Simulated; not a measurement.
# Cu6Si6Sr3, a composed functional: a self-consistent calculation at fixed positions

Program: an electronic-structure code (development build), plane waves with its own PAW datasets. The cell is a slab in vacuum. It was generated, and needn't be a real material.

## Input

Lengths are in Å, energies in eV and positions fractional. Keys for the starting density, mixing and convergence are left out.

```yaml
crystal:
  lattice:
    - [4.209783, 0.0, 0.0]
    - [-0.325286, -4.108704, 0.0]
    - [0.0, 0.0, 30.28961263]
  atoms:
    - { symbol: Cu, position: [0.743523, 0.244169, 0.39480985] }
    - { symbol: Cu, position: [0.218053, 0.808775, 0.55796072] }
    - { symbol: Cu, position: [0.77705, 0.303465, 0.71432761] }
    - { symbol: Cu, position: [0.188159, 0.722879, 0.40090458] }
    - { symbol: Cu, position: [0.75524, 0.336433, 0.55762374] }
    - { symbol: Cu, position: [0.277702, 0.856029, 0.71937575] }
    - { symbol: Si, position: [0.711399, 0.670404, 0.34806368] }
    - { symbol: Si, position: [0.243502, 0.275588, 0.51615278] }
    - { symbol: Si, position: [0.742866, 0.832748, 0.67636837] }
    - { symbol: Si, position: [0.705597, 0.621453, 0.28062426] }
    - { symbol: Si, position: [0.234643, 0.260942, 0.44106911] }
    - { symbol: Si, position: [0.761823, 0.772341, 0.59559681] }
    - { symbol: Sr, position: [0.198781, 0.20706, 0.31175877] }
    - { symbol: Sr, position: [0.715296, 0.733378, 0.47674009] }
    - { symbol: Sr, position: [0.233469, 0.327409, 0.63549787] }
kpoints:
  mp_grid: { grid: [4, 5, 1], shift: [0.0, 0.5, 0.0] }
magnetization:
  spin_polarized: false
scf:
  occupations: { method: fermi_dirac }
  lower_state_search: "off"
hamiltonian:
  pseudopotentials: { kind: paw }
  xc: { exchange: { b88: 0.66, pbe: 0.34 }, correlation: lda }
efield:
  axis: 3
  dipole_correction: true
  amplitude: -0.074
basis:
  ecutwfc: 420
```

## Result

- Free energy: -54675.6528 eV per cell, -3645.0435 eV per atom (its zero depends on the PAW datasets)
- Energy extrapolated to zero smearing: -54675.5548 eV per cell
- Valence electrons: 168
- k-points at the start of the run: 11
- Spin: not polarised

Electrons near each atom are the smooth valence density's integral over a sphere (radii in Å: Cu 1.40, Si 1.40, Sr 1.40). The spheres may overlap, only waves up to 11 Å⁻¹ are summed, and the values aren't ionic charges.

| Atom | Electrons |
|---|---|
| Cu 1 | 18.70 |
| Cu 2 | 18.90 |
| Cu 3 | 18.49 |
| Cu 4 | 18.69 |
| Cu 5 | 18.91 |
| Cu 6 | 18.35 |
| Si 7 | 3.75 |
| Si 8 | 3.67 |
| Si 9 | 3.56 |
| Si 10 | 3.49 |
| Si 11 | 3.66 |
| Si 12 | 3.79 |
| Sr 13 | 8.19 |
| Sr 14 | 8.24 |
| Sr 15 | 8.21 |

Long-wave Fourier components of the smooth valence density, as its integral over the cell times exp(-iG·r), in electrons:

| h k l | d, Å | Re | Im |
|---|---|---|---|
| 0 0 1 | 30.290 | -109 | 22.3 |
| 0 0 2 | 15.145 | 6.31 | -3.95 |
| 0 0 3 | 10.097 | 29.8 | -24.3 |
| 0 0 4 | 7.572 | -2.96 | 7.40 |
| 0 0 5 | 6.058 | -0.25 | 43.1 |
| 0 0 6 | 5.048 | -41.8 | -63.2 |
| 0 0 7 | 4.327 | 61.5 | 33.4 |
| 1 0 0 | 4.197 | 9.82 | -0.35 |
| 1 0 1 | 4.157 | -6.51 | -3.45 |
| 1 0 -1 | 4.157 | -9.38 | 0.81 |
| 0 1 0 | 4.109 | -3.75 | -3.84 |
| 0 1 1 | 4.071 | 6.52 | 4.35 |
| 0 1 -1 | 4.071 | 5.60 | -5.31 |
| 1 0 2 | 4.044 | 0.73 | 6.36 |

This state isn't known to be the ground state.
